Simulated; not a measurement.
# ZrRb2Cl6, LDA: a self-consistent calculation at fixed positions

Program: an electronic-structure code (development build), plane waves with its own PAW datasets. The cell is strained, with displaced atoms. It was generated, and needn't be a real material.

## Input

Lengths are in Å, energies in eV and positions fractional. Keys for the starting density, mixing and convergence are left out.

```yaml
crystal:
  lattice:
    - [-0.077695, 5.237131, 5.200633]
    - [5.010095, 0.037289, 5.085649]
    - [5.054332, 5.166384, -0.006949]
  atoms:
    - { symbol: Zr, position: [0.996536, 0.979121, 0.016599] }
    - { symbol: Rb, position: [0.266811, 0.248723, 0.227948] }
    - { symbol: Rb, position: [0.76373, 0.756471, 0.723829] }
    - { symbol: Cl, position: [0.764521, 0.212142, 0.239486] }
    - { symbol: Cl, position: [0.276116, 0.72735, 0.236708] }
    - { symbol: Cl, position: [0.232853, 0.773382, 0.769109] }
    - { symbol: Cl, position: [0.746159, 0.248723, 0.766956] }
    - { symbol: Cl, position: [0.239422, 0.233179, 0.770055] }
    - { symbol: Cl, position: [0.792787, 0.763055, 0.205705] }
kpoints:
  mp_grid: { grid: [3, 3, 3], shift: [0.0, 0.0, 0.5] }
magnetization:
  spin_polarized: false
scf:
  occupations: { method: fermi_dirac, width: 0.0815 }
  lower_state_search: "off"
hamiltonian:
  pseudopotentials: { kind: paw }
  xc: lda
basis:
  ecutwfc: 420
```

## Result

- Free energy: -16699.9775 eV per cell, -1855.5531 eV per atom (its zero depends on the PAW datasets)
- Energy extrapolated to zero smearing: -16699.9775 eV per cell
- Valence electrons: 72
- k-points at the start of the run: 14
- Spin: not polarised

Electrons near each atom are the smooth valence density's integral over a sphere (radii in Å: Zr 1.40, Rb 1.40, Cl 1.28). The spheres may overlap, only waves up to 11 Å⁻¹ are summed, and the values aren't ionic charges.

| Atom | Electrons |
|---|---|
| Zr 1 | 10.36 |
| Rb 2 | 7.42 |
| Rb 3 | 7.42 |
| Cl 4 | 6.27 |
| Cl 5 | 6.17 |
| Cl 6 | 6.28 |
| Cl 7 | 6.18 |
| Cl 8 | 6.19 |
| Cl 9 | 6.36 |

Long-wave Fourier components of the smooth valence density, as the integral over the cell of the density times exp(-iG·r), in electrons:

| h k l | d, Å | Re | Im |
|---|---|---|---|
| 1 0 0 | 6.028 | 11.5 | -0.02 |
| 0 0 1 | 5.920 | 13.9 | -0.74 |
| 1 1 1 | 5.907 | 13.2 | 0.40 |
| 0 1 0 | 5.851 | 12.3 | 1.16 |
| 1 0 1 | 5.182 | 6.96 | -1.05 |
| 1 1 0 | 5.145 | 7.43 | 4.48 |
| 0 1 1 | 5.070 | 7.36 | -0.05 |
| 2 1 1 | 3.690 | 8.79 | 1.94 |
| 1 0 -1 | 3.655 | 8.92 | -0.99 |
| 1 -1 0 | 3.635 | 8.87 | -0.99 |
| 0 1 -1 | 3.614 | 8.46 | 0.37 |
| 1 1 2 | 3.613 | 8.62 | 2.25 |
| 1 2 1 | 3.569 | 8.92 | 1.53 |
| 2 0 1 | 3.147 | 8.93 | -0.60 |

This state isn't known to be the ground state.
